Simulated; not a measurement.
# Ba2Zr2F12, a composed functional: a self-consistent calculation at fixed positions

Program: an electronic-structure code (development build), plane waves with its own PAW datasets. The cell is disordered. It was generated, and needn't be a real material.

## Input

Lengths are in Å, energies in eV and positions fractional. Keys for the starting density, mixing and convergence are left out.

```yaml
crystal:
  lattice:
    - [7.889148, -0.645145, 2.522264]
    - [0.037446, 8.147883, 1.148739]
    - [-0.516573, -0.652981, 3.92982]
  atoms:
    - { symbol: Ba, position: [0.44759, 0.435564, 0.879294] }
    - { symbol: Ba, position: [0.464043, 0.92081, 0.867211] }
    - { symbol: Zr, position: [0.767247, 0.203536, 0.181685] }
    - { symbol: Zr, position: [0.026983, 0.959229, 0.505294] }
    - { symbol: F, position: [0.110325, 0.659896, 0.330007] }
    - { symbol: F, position: [0.241404, 0.189755, 0.271376] }
    - { symbol: F, position: [0.440574, 0.173168, 0.387728] }
    - { symbol: F, position: [0.79116, 0.892277, 0.022841] }
    - { symbol: F, position: [0.728605, 0.697202, 0.863005] }
    - { symbol: F, position: [0.892578, 0.665206, 0.502305] }
    - { symbol: F, position: [0.8024, 0.505184, 0.974892] }
    - { symbol: F, position: [0.110337, 0.164515, 0.959408] }
    - { symbol: F, position: [0.097636, 0.463416, 0.529016] }
    - { symbol: F, position: [0.274551, 0.673914, 0.568197] }
    - { symbol: F, position: [0.938508, 0.74047, 0.072793] }
    - { symbol: F, position: [0.128892, 0.577545, 0.90408] }
kpoints:
  mp_grid: { grid: [3, 3, 5], shift: [0.5, 0.0, 0.0] }
magnetization:
  spin_polarized: false
scf:
  occupations: { method: fermi_dirac }
  lower_state_search: "off"
hamiltonian:
  pseudopotentials: { kind: paw }
  xc: { exchange: r2scan, correlation: pbe }
basis:
  ecutwfc: 500
```

## Result

- Free energy: -30011.5331 eV per cell, -1875.7208 eV per atom (its zero depends on the PAW datasets)
- Energy extrapolated to zero smearing: -30011.3684 eV per cell
- Valence electrons: 128
- k-points at the start of the run: 23
- Spin: not polarised

Electrons near each atom are the smooth valence density's integral over a sphere (radii in Å: Ba 1.40, Zr 1.40, F 0.96). The spheres may overlap, only waves up to 11 Å⁻¹ are summed, and the values aren't ionic charges.

| Atom | Electrons |
|---|---|
| Ba 1 | 7.26 |
| Ba 2 | 7.29 |
| Zr 3 | 9.55 |
| Zr 4 | 9.40 |
| F 5 | 6.59 |
| F 6 | 6.72 |
| F 7 | 6.71 |
| F 8 | 6.68 |
| F 9 | 6.66 |
| F 10 | 6.54 |
| F 11 | 6.62 |
| F 12 | 6.65 |
| F 13 | 6.56 |
| F 14 | 6.70 |
| F 15 | 6.65 |
| F 16 | 6.53 |

Long-wave Fourier components of the smooth valence density, as its integral over the cell times exp(-iG·r), in electrons:

| h k l | d, Å | Re | Im |
|---|---|---|---|
| 0 1 0 | 8.223 | -5.14 | 11.9 |
| 1 0 0 | 8.158 | 24.2 | -2.68 |
| 1 -1 0 | 5.868 | 2.47 | -12.7 |
| 1 1 0 | 5.718 | -14.6 | 20.2 |
| 0 2 0 | 4.112 | -8.08 | -24.7 |
| 2 0 0 | 4.079 | -5.84 | 1.51 |
| 0 0 1 | 3.945 | 9.16 | -3.60 |
| 1 0 1 | 3.844 | -3.72 | 15.1 |
| 1 -2 0 | 3.711 | 12.4 | 7.91 |
| 2 -1 0 | 3.692 | 11.9 | 3.72 |
| 1 2 0 | 3.634 | -9.71 | -13.6 |
| 2 1 0 | 3.617 | 2.23 | 6.20 |
| 0 1 -1 | 3.584 | 13.9 | 9.72 |
| 0 1 1 | 3.530 | -14.4 | -10.2 |

This state isn't known to be the ground state.
